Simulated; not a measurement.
# Pd4H4, PBE: a self-consistent calculation at fixed positions

Program: an electronic-structure code (development build), plane waves with its own PAW datasets. The cell is disordered. It was generated, and needn't be a real material.

## Input

Lengths are in Å, energies in eV and positions fractional. Keys for the starting density, mixing and convergence are left out.

```yaml
crystal:
  lattice:
    - [3.90093, 1.21337, 0.390612]
    - [0.517211, 3.831405, -0.313989]
    - [-0.24996, 0.786297, 4.858371]
  atoms:
    - { symbol: Pd, position: [0.199853, 0.019189, 0.547189] }
    - { symbol: Pd, position: [0.554345, 0.356909, 0.723793] }
    - { symbol: Pd, position: [0.356316, 0.466144, 0.232306] }
    - { symbol: Pd, position: [0.736735, 0.805102, 0.063044] }
    - { symbol: H, position: [0.977726, 0.092039, 0.900278] }
    - { symbol: H, position: [0.912824, 0.829067, 0.392508] }
    - { symbol: H, position: [0.072464, 0.985147, 0.196146] }
    - { symbol: H, position: [0.07771, 0.685791, 0.775859] }
kpoints:
  mp_grid: { grid: [5, 5, 4], shift: [0.5, 0.5, 0.0] }
magnetization:
  spin_polarized: false
scf:
  occupations: { method: fermi_dirac }
  lower_state_search: "off"
hamiltonian:
  pseudopotentials: { kind: paw }
  xc: pbe
basis:
  ecutwfc: 420
```

## Result

- Free energy: -27950.9849 eV per cell, -3493.8731 eV per atom (its zero depends on the PAW datasets)
- Energy extrapolated to zero smearing: -27950.9507 eV per cell
- Valence electrons: 76
- k-points at the start of the run: 51
- Spin: not polarised

Electrons near each atom are the smooth valence density's integral over a sphere (radii in Å: Pd 1.40, H 0.66). The spheres may overlap, only waves up to 11 Å⁻¹ are summed, and the values aren't ionic charges.

| Atom | Electrons |
|---|---|
| Pd 1 | 17.72 |
| Pd 2 | 17.70 |
| Pd 3 | 17.78 |
| Pd 4 | 17.66 |
| H 5 | 0.63 |
| H 6 | 0.61 |
| H 7 | 0.60 |
| H 8 | 0.64 |

Long-wave Fourier components of the smooth valence density, as the integral over the cell of the density times exp(-iG·r), in electrons:

| h k l | d, Å | Re | Im |
|---|---|---|---|
| 0 0 1 | 4.903 | -0.89 | -1.49 |
| 1 0 0 | 3.732 | -15.4 | -5.62 |
| 0 1 0 | 3.534 | -2.24 | -1.35 |
| 1 1 0 | 3.331 | 7.74 | 9.73 |
| 1 0 1 | 3.075 | -8.19 | 17.4 |
| 0 1 1 | 2.917 | 4.03 | 17.0 |
| 1 1 1 | 2.888 | -4.24 | 22.1 |
| 1 0 -1 | 2.874 | 2.00 | 20.7 |
| 0 1 -1 | 2.819 | -17.4 | 6.36 |
| 1 1 -1 | 2.639 | -19.2 | 3.33 |
| 0 0 2 | 2.452 | -4.39 | -16.6 |
| 1 -1 0 | 2.163 | 20.8 | -7.00 |
| 1 0 2 | 2.118 | 13.8 | 6.55 |
| 1 1 2 | 2.072 | -14.2 | -14.1 |

This state isn't known to be the ground state.
